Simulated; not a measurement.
# Cl8Tl2PdH2, r2SCAN: a self-consistent calculation at fixed positions

Program: an electronic-structure code (development build), plane waves with its own PAW datasets. The cell is a known structure type with other elements put in, at an estimated volume. It was generated, and needn't be a real material.

## Input

Lengths are in Å, energies in eV and positions fractional. Keys for the starting density, mixing and convergence are left out.

```yaml
crystal:
  lattice:
    - [5.536549, 3.279618, 0.0]
    - [5.536549, -3.279618, 0.0]
    - [3.14546, 0.0, -8.971979]
  atoms:
    - { symbol: Cl, position: [0.9177, 0.9177, 0.695] }
    - { symbol: Cl, position: [0.0823, 0.0823, 0.305] }
    - { symbol: Tl, position: [0.3982, 0.3982, 0.8356] }
    - { symbol: Tl, position: [0.6018, 0.6018, 0.1644] }
    - { symbol: Pd, position: [0.0, 0.0, 0.0] }
    - { symbol: Cl, position: [0.3494, 0.3494, 0.494] }
    - { symbol: Cl, position: [0.6506, 0.6506, 0.506] }
    - { symbol: H, position: [0.134, 0.134, 0.5993] }
    - { symbol: H, position: [0.866, 0.866, 0.4007] }
    - { symbol: Cl, position: [0.8965, 0.3759, 0.8711] }
    - { symbol: Cl, position: [0.6241, 0.1035, 0.1289] }
    - { symbol: Cl, position: [0.1035, 0.6241, 0.1289] }
    - { symbol: Cl, position: [0.3759, 0.8965, 0.8711] }
kpoints:
  mp_grid: { grid: [3, 3, 2], shift: [0.5, 0.5, 0.5] }
magnetization:
  spin_polarized: false
scf:
  occupations: { method: gaussian, width: 0.2813 }
  lower_state_search: "off"
hamiltonian:
  pseudopotentials: { kind: paw }
  xc: r2scan
basis:
  ecutwfc: 500
```

## Result

- Free energy: -38606.0342 eV per cell, -2969.6949 eV per atom (its zero depends on the PAW datasets)
- Energy extrapolated to zero smearing: -38605.8239 eV per cell
- Valence electrons: 102
- k-points at the start of the run: 6
- Spin: not polarised

Electrons near each atom are the smooth valence density's integral over a sphere (radii in Å: Cl 1.28, Tl 1.40, Pd 1.40, H 0.66). The spheres may overlap, only waves up to 11 Å⁻¹ are summed, and the values aren't ionic charges.

| Atom | Electrons |
|---|---|
| Cl 1 | 6.00 |
| Cl 2 | 6.00 |
| Tl 3 | 11.05 |
| Tl 4 | 11.05 |
| Pd 5 | 17.52 |
| Cl 6 | 5.98 |
| Cl 7 | 5.98 |
| H 8 | 0.32 |
| H 9 | 0.32 |
| Cl 10 | 6.24 |
| Cl 11 | 6.24 |
| Cl 12 | 6.24 |
| Cl 13 | 6.24 |

Long-wave Fourier components of the smooth valence density, as its integral over the cell times exp(-iG·r), in electrons:

| h k l | d, Å | Re | Im |
|---|---|---|---|
| 0 0 1 | 8.972 | 28.0 | 0.00 |
| 0 1 0 | 5.556 | 4.10 | 0.00 |
| 1 0 0 | 5.556 | 4.10 | 0.00 |
| 1 1 1 | 5.350 | 9.39 | 0.00 |
| 1 1 0 | 5.225 | 19.9 | 0.00 |
| 0 1 1 | 5.146 | 16.2 | 0.00 |
| 1 0 1 | 5.146 | 16.2 | 0.00 |
| 0 0 2 | 4.486 | 7.39 | 0.00 |
| 0 1 -1 | 4.390 | 3.70 | 0.00 |
| 1 0 -1 | 4.390 | 3.70 | 0.00 |
| 1 1 2 | 4.149 | 12.2 | 0.00 |
| 1 1 -1 | 3.979 | 23.5 | 0.00 |
| 0 1 2 | 3.836 | 21.1 | 0.00 |
| 1 0 2 | 3.836 | 21.1 | 0.00 |

This state isn't known to be the ground state.
